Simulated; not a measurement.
# Au4Pr2Si4, PBE +U: a self-consistent calculation at fixed positions

Program: an electronic-structure code (development build), plane waves with its own PAW datasets. The cell is a known structure type with other elements put in, at an estimated volume. It was generated, and needn't be a real material.

## Input

Lengths are in Å, energies in eV and positions fractional. Keys for the starting density, mixing and convergence are left out.

```yaml
crystal:
  lattice:
    - [4.44277215, 4.44277215, 0.0]
    - [6.66415822, 2.22138607, -5.34481892]
    - [2.22138607, 6.66415822, -5.34481892]
  atoms:
    - { symbol: Au, position: [0.25, 0.0, 0.5] }
    - { symbol: Au, position: [0.75, 0.5, 0.0] }
    - { symbol: Au, position: [0.25, 0.5, 0.0] }
    - { symbol: Au, position: [0.75, 0.0, 0.5] }
    - { symbol: Pr, position: [0.0, 0.0, 0.0], spin: 2.0 }
    - { symbol: Pr, position: [0.5, 0.5, 0.5], spin: 2.0 }
    - { symbol: Si, position: [0.2762, 0.1119, 0.1119] }
    - { symbol: Si, position: [0.7762, 0.6119, 0.6119] }
    - { symbol: Si, position: [0.2238, 0.3881, 0.3881] }
    - { symbol: Si, position: [0.7238, 0.8881, 0.8881] }
kpoints:
  mp_grid: { grid: [5, 4, 4], shift: [0.5, 0.5, 0.5] }
magnetization:
  spin_polarized: true
scf:
  occupations: { method: fermi_dirac }
  lower_state_search: full
hamiltonian:
  pseudopotentials: { kind: paw }
  xc: pbe
  hubbard:
    projectors: all-electron-ortho-atomic
    sites: [{ species: Pr, l: f, u_eff: 3.5 }]
basis:
  ecutwfc: 420
```

## Result

- Free energy: -69014.3973 eV per cell, -6901.4397 eV per atom (its zero depends on the PAW datasets)
- Energy extrapolated to zero smearing: -69014.3432 eV per cell
- Valence electrons: 118
- k-points at the start of the run: 40 (the crystal's symmetry wasn't imposed)
- Spin: collinear
- Total spin moment of the cell: about 0.0 μB

Electrons near each atom are the smooth valence density's integral over a sphere (radii in Å: Au 1.40, Pr 1.40, Si 1.40). The spheres may overlap, only waves up to 11 Å⁻¹ are summed, and the values aren't ionic charges. The spin moments are the program's own, from other spheres that don't overlap.

| Atom | Electrons | Spin moment, μB |
|---|---|---|
| Au 1 | 17.87 | 0.00 |
| Au 2 | 17.87 | 0.00 |
| Au 3 | 17.87 | 0.00 |
| Au 4 | 17.87 | 0.00 |
| Pr 5 | 10.28 | -2.08 |
| Pr 6 | 10.28 | 2.08 |
| Si 7 | 3.33 | 0.00 |
| Si 8 | 3.33 | 0.00 |
| Si 9 | 3.33 | 0.00 |
| Si 10 | 3.33 | 0.00 |

Long-wave Fourier components of the smooth valence density, as its integral over the cell times exp(-iG·r), in electrons:

| h k l | d, Å | Re | Im |
|---|---|---|---|
| 0 1 1 | 5.345 | -43.6 | 0.00 |
| 1 0 1 | 4.103 | 9.59 | 0.00 |
| 1 1 0 | 4.103 | 9.59 | 0.00 |
| 1 2 1 | 4.103 | 9.58 | 0.00 |
| 1 1 2 | 4.103 | 9.58 | 0.00 |
| 0 1 -1 | 3.142 | -32.3 | 0.00 |
| 2 2 2 | 3.142 | -32.3 | 0.00 |
| 1 0 2 | 2.810 | 0.02 | 0.00 |
| 1 2 0 | 2.810 | -0.02 | 0.00 |
| 1 0 -1 | 2.780 | 11.4 | 0.00 |
| 1 -1 0 | 2.780 | 11.4 | 0.00 |
| 1 2 3 | 2.780 | 11.4 | 0.00 |
| 1 3 2 | 2.780 | 11.4 | 0.00 |
| 2 1 1 | 2.708 | 52.4 | 0.00 |

This state isn't known to be the ground state. An open f shell has many self-consistent states, and a run often ends in a higher one.
